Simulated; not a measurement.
# CdCrF6, PBE with spin-orbit coupling: a self-consistent calculation at fixed positions

Program: an electronic-structure code (development build), plane waves with its own PAW datasets. The cell is strained, with displaced atoms. It was generated, and needn't be a real material.

## Input

Lengths are in Å, energies in eV and positions fractional. Keys for the starting density, mixing and convergence are left out.

```yaml
crystal:
  lattice:
    - [2.633923, 4.561372, -0.000346]
    - [-2.632249, 4.560406, -0.000139]
    - [-0.000748, -3.040848, 4.806326]
  atoms:
    - { symbol: Cd, position: [0.46665, 0.462712, 0.448006] }
    - { symbol: Cr, position: [0.993699, 0.029216, 0.036769], spin: 3, spin_axis: [-0.00013, -0.53466, 0.84507] }
    - { symbol: F, position: [0.194412, 0.604366, 0.799092] }
    - { symbol: F, position: [0.934397, 0.18737, 0.745294] }
    - { symbol: F, position: [0.632143, 0.887923, 0.761982] }
    - { symbol: F, position: [0.741794, 0.386478, 0.207238] }
    - { symbol: F, position: [0.041028, 0.78579, 0.212058] }
    - { symbol: F, position: [0.392896, 0.068966, 0.266343] }
kpoints:
  mp_grid: { grid: [4, 4, 4], shift: [0.0, 0.0, 0.0] }
magnetization:
  noncollinear: true
  spin_orbit: true
scf:
  occupations: { method: fermi_dirac, width: 0.0144 }
hamiltonian:
  pseudopotentials: { kind: paw_fr }
  xc: pbe
basis:
  ecutwfc: 420
```

## Result

- Free energy: -16485.8020 eV per cell, -2060.7252 eV per atom (its zero depends on the PAW datasets)
- Energy extrapolated to zero smearing: -16485.8019 eV per cell
- Valence electrons: 76
- k-points at the start of the run: 64
- Spin: spinor wavefunctions
- Total spin moment of the cell: about (-1.9, -0.5, 0.4) μB

Electrons near each atom are the smooth valence density's integral over a sphere (radii in Å: Cd 1.40, Cr 1.40, F 0.96). The spheres may overlap, only waves up to 11 Å⁻¹ are summed, and the values aren't ionic charges. The spin moments are the program's own, under a smooth weight round each atom that overlaps its neighbours', so an atom can show some of a neighbour's spin and they needn't add up to the total.

| Atom | Electrons | Spin moment (x, y, z), μB |
|---|---|---|
| Cd 1 | 18.57 | 0.00, 0.00, 0.00 |
| Cr 2 | 14.04 | -1.73, -0.47, 0.39 |
| F 3 | 6.61 | -0.03, -0.01, 0.01 |
| F 4 | 6.62 | -0.04, -0.01, 0.01 |
| F 5 | 6.63 | -0.06, -0.02, 0.01 |
| F 6 | 6.70 | -0.15, -0.04, 0.04 |
| F 7 | 6.68 | -0.13, -0.04, 0.03 |
| F 8 | 6.71 | -0.12, -0.03, 0.03 |

Long-wave Fourier components of the smooth valence density, as its integral over the cell times exp(-iG·r), in electrons:

| h k l | d, Å | Re | Im |
|---|---|---|---|
| 0 0 1 | 4.806 | 0.13 | -7.55 |
| 1 0 0 | 4.349 | -0.33 | -0.90 |
| 1 1 -1 | 4.349 | -0.02 | 2.19 |
| 0 1 0 | 4.348 | -0.26 | -4.18 |
| 1 0 -1 | 3.855 | 28.0 | -1.66 |
| 1 1 0 | 3.854 | 25.2 | 7.02 |
| 0 1 -1 | 3.854 | 25.4 | 1.31 |
| 1 1 -2 | 2.828 | 23.5 | 3.42 |
| 1 0 1 | 2.828 | 20.6 | 7.49 |
| 0 1 1 | 2.828 | 14.5 | 5.22 |
| 2 1 -1 | 2.634 | 6.13 | 3.54 |
| 1 -1 0 | 2.633 | 10.4 | 0.78 |
| 1 2 -1 | 2.633 | 1.79 | -0.20 |
| 1 0 -2 | 2.438 | -10.9 | 9.51 |

This state isn't known to be the ground state.
